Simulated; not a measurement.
# Al2Li2Sb2, PBE: a self-consistent calculation at fixed positions

Program: an electronic-structure code (development build), plane waves with its own PAW datasets. The cell is a known structure type with other elements put in, then strained and with its atoms displaced. It was generated, and needn't be a real material.

## Input

Lengths are in Å, energies in eV and positions fractional. Keys for the starting density, mixing and convergence are left out.

```yaml
crystal:
  lattice:
    - [4.245196, -0.004181, 0.081267]
    - [-2.126219, 3.689176, 0.054619]
    - [0.13184, 0.178434, 6.877295]
  atoms:
    - { symbol: Al, position: [0.322259, 0.667847, 0.012131] }
    - { symbol: Al, position: [0.663437, 0.325091, 0.506283] }
    - { symbol: Li, position: [0.976023, 0.993948, 0.159603] }
    - { symbol: Li, position: [0.011736, 0.009088, 0.659877] }
    - { symbol: Sb, position: [0.339073, 0.674685, 0.380278] }
    - { symbol: Sb, position: [0.677294, 0.351235, 0.877407] }
kpoints:
  mp_grid: { grid: [5, 5, 3], shift: [0.0, 0.0, 0.0] }
magnetization:
  spin_polarized: false
scf:
  occupations: { method: tetrahedron }
  lower_state_search: "off"
hamiltonian:
  pseudopotentials: { kind: paw }
  xc: pbe
basis:
  ecutwfc: 420
```

## Result

- Free energy: -14452.6529 eV per cell, -2408.7755 eV per atom (its zero depends on the PAW datasets)
- Valence electrons: 42
- k-points at the start of the run: 38
- Spin: not polarised

Electrons near each atom are the smooth valence density's integral over a sphere (radii in Å: Al 1.40, Li 1.40, Sb 1.40). The spheres may overlap, only waves up to 11 Å⁻¹ are summed, and the values aren't ionic charges.

| Atom | Electrons |
|---|---|
| Al 1 | 2.36 |
| Al 2 | 2.38 |
| Li 3 | 2.86 |
| Li 4 | 2.86 |
| Sb 5 | 13.43 |
| Sb 6 | 13.40 |

Long-wave Fourier components of the smooth valence density, as its integral over the cell times exp(-iG·r), in electrons:

| h k l | d, Å | Re | Im |
|---|---|---|---|
| 0 0 1 | 6.867 | -0.17 | 0.09 |
| 0 1 0 | 3.683 | -7.71 | 0.82 |
| 1 -1 0 | 3.682 | -7.07 | -0.13 |
| 1 0 0 | 3.671 | -6.91 | 0.63 |
| 0 0 2 | 3.433 | 0.89 | 15.8 |
| 1 0 1 | 3.320 | -10.6 | 11.7 |
| 0 1 1 | 3.318 | 10.6 | -11.4 |
| 1 -1 1 | 3.255 | 12.1 | -10.4 |
| 1 -1 -1 | 3.235 | -11.3 | -11.0 |
| 0 1 -1 | 3.178 | -12.0 | -9.28 |
| 1 0 -1 | 3.161 | 11.6 | 10.3 |
| 1 0 2 | 2.585 | -2.28 | -10.8 |
| 0 1 2 | 2.579 | -2.65 | -10.9 |
| 1 -1 2 | 2.520 | -1.54 | -10.2 |

This state isn't known to be the ground state.
